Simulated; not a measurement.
# S4Li2Nb2, PBE: a self-consistent calculation at fixed positions

Program: an electronic-structure code (development build), plane waves with its own PAW datasets. The cell matches entry 1538423 of the Crystallography Open Database, at 0.989 times its volume per atom.

## Input

Lengths are in Å, energies in eV and positions fractional. Keys for the starting density, mixing and convergence are left out.

```yaml
crystal:
  lattice:
    - [1.659365, 2.874103, 0.0]
    - [-1.659365, 2.874103, 0.0]
    - [0.0, 0.0, 12.852479]
  atoms:
    - { symbol: S, position: [0.3333, 0.3334, 0.128] }
    - { symbol: S, position: [0.6666, 0.6667, 0.628] }
    - { symbol: S, position: [0.3333, 0.3334, 0.372] }
    - { symbol: S, position: [0.6667, 0.6667, 0.872] }
    - { symbol: Li, position: [0.0, 0.0, 0.0] }
    - { symbol: Li, position: [0.0, 0.0, 0.5] }
    - { symbol: Nb, position: [0.0, 0.0, 0.25], spin: 1, spin_axis: [-0.33968, -0.05278, -0.93906] }
    - { symbol: Nb, position: [0.0, 0.0, 0.75], spin: 1, spin_axis: [0.85069, -0.50461, 0.1473] }
kpoints:
  mp_grid: { grid: [6, 6, 2], shift: [0.0, 0.0, 0.5] }
magnetization:
  noncollinear: true
  spin_orbit: false
scf:
  occupations: { method: fermi_dirac }
hamiltonian:
  pseudopotentials: { kind: paw }
  xc: pbe
basis:
  ecutwfc: 420
```

## Result

- Free energy: -13132.8459 eV per cell, -1641.6057 eV per atom (its zero depends on the PAW datasets)
- Energy extrapolated to zero smearing: -13132.8450 eV per cell
- Valence electrons: 56
- k-points at the start of the run: 21
- Spin: spinor wavefunctions, with every site's spin moment under 0.01 μB

Electrons near each atom are the smooth valence density's integral over a sphere (radii in Å: S 1.32, Li 1.40, Nb 1.40). The spheres may overlap, only waves up to 11 Å⁻¹ are summed, and the values aren't ionic charges.

| Atom | Electrons |
|---|---|
| S 1 | 5.58 |
| S 2 | 5.58 |
| S 3 | 5.58 |
| S 4 | 5.58 |
| Li 5 | 2.92 |
| Li 6 | 2.92 |
| Nb 7 | 11.55 |
| Nb 8 | 11.55 |

Long-wave Fourier components of the smooth valence density, as its integral over the cell times exp(-iG·r), in electrons:

| h k l | d, Å | Re | Im |
|---|---|---|---|
| 0 0 2 | 6.426 | -17.7 | 0.00 |
| 0 0 4 | 3.213 | 6.61 | 0.00 |
| 0 1 0 | 2.874 | 11.6 | 0.00 |
| 1 0 0 | 2.874 | 11.6 | 0.00 |
| 1 1 0 | 2.874 | 11.6 | 0.00 |
| 0 1 1 | 2.805 | -5.79 | 0.00 |
| 0 1 -1 | 2.805 | 5.79 | 0.00 |
| 1 0 1 | 2.805 | -5.79 | 0.00 |
| 1 0 -1 | 2.805 | 5.79 | 0.00 |
| 1 1 1 | 2.805 | 5.79 | 0.00 |
| 1 1 -1 | 2.805 | -5.79 | 0.00 |
| 0 1 2 | 2.624 | -7.86 | 0.00 |
| 0 1 -2 | 2.624 | -7.86 | 0.00 |
| 1 0 2 | 2.624 | -7.86 | 0.00 |

This state isn't known to be the ground state.
